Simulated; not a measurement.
# Cu2F4, PBE +U: a self-consistent calculation at fixed positions

Program: an electronic-structure code (development build), plane waves with its own PAW datasets. The cell is a known structure type with other elements put in, at an estimated volume. It was generated, and needn't be a real material.

## Input

Lengths are in Å, energies in eV and positions fractional. Keys for the starting density, mixing and convergence are left out.

```yaml
crystal:
  lattice:
    - [4.85170163, 0.0, 0.0]
    - [0.0, 4.85170163, 0.0]
    - [0.0, 0.0, 3.1892742]
  atoms:
    - { symbol: Cu, position: [0.0, 0.0, 0.0], spin: 1.0 }
    - { symbol: Cu, position: [0.5, 0.5, 0.5], spin: 1.0 }
    - { symbol: F, position: [0.304, 0.304, 0.0] }
    - { symbol: F, position: [0.696, 0.696, 0.0] }
    - { symbol: F, position: [0.804, 0.196, 0.5] }
    - { symbol: F, position: [0.196, 0.804, 0.5] }
kpoints:
  mp_grid: { grid: [4, 4, 6], shift: [0.0, 0.0, 0.0] }
magnetization:
  spin_polarized: true
scf:
  occupations: { method: fermi_dirac }
hamiltonian:
  pseudopotentials: { kind: paw }
  xc: pbe
  hubbard:
    projectors: all-electron-ortho-atomic
    sites: [{ species: Cu, l: d, u_eff: 2.36 }]
basis:
  ecutwfc: 420
```

## Result

- Free energy: -16480.5222 eV per cell, -2746.7537 eV per atom (its zero depends on the PAW datasets)
- Energy extrapolated to zero smearing: -16480.4962 eV per cell
- Valence electrons: 66
- k-points at the start of the run: 24
- Spin: collinear
- Total spin moment of the cell: about 2.0 μB

Electrons near each atom are the smooth valence density's integral over a sphere (radii in Å: Cu 1.40, F 0.96). The spheres may overlap, only waves up to 11 Å⁻¹ are summed, and the values aren't ionic charges. The spin moments are the program's own, from other spheres that don't overlap.

| Atom | Electrons | Spin moment, μB |
|---|---|---|
| Cu 1 | 18.36 | 0.73 |
| Cu 2 | 18.36 | 0.73 |
| F 3 | 6.68 | 0.13 |
| F 4 | 6.68 | 0.13 |
| F 5 | 6.68 | 0.13 |
| F 6 | 6.68 | 0.13 |

Long-wave Fourier components of the smooth valence density, as its integral over the cell times exp(-iG·r), in electrons:

| h k l | d, Å | Re | Im |
|---|---|---|---|
| 1 1 0 | 3.431 | 32.8 | 0.00 |
| 1 -1 0 | 3.431 | 32.8 | 0.00 |
| 0 1 1 | 2.665 | 20.5 | 0.00 |
| 0 1 -1 | 2.665 | 20.5 | 0.00 |
| 1 0 1 | 2.665 | 20.5 | 0.00 |
| 1 0 -1 | 2.665 | 20.5 | 0.00 |
| 0 2 0 | 2.426 | 11.2 | 0.00 |
| 2 0 0 | 2.426 | 11.2 | 0.00 |
| 1 1 1 | 2.336 | -16.4 | 0.00 |
| 1 1 -1 | 2.336 | -16.4 | 0.00 |
| 1 -1 1 | 2.336 | 16.4 | 0.00 |
| 1 -1 -1 | 2.336 | 16.4 | 0.00 |
| 1 2 0 | 2.170 | 10.1 | 0.00 |
| 1 -2 0 | 2.170 | -10.1 | 0.00 |

This state isn't known to be the ground state.
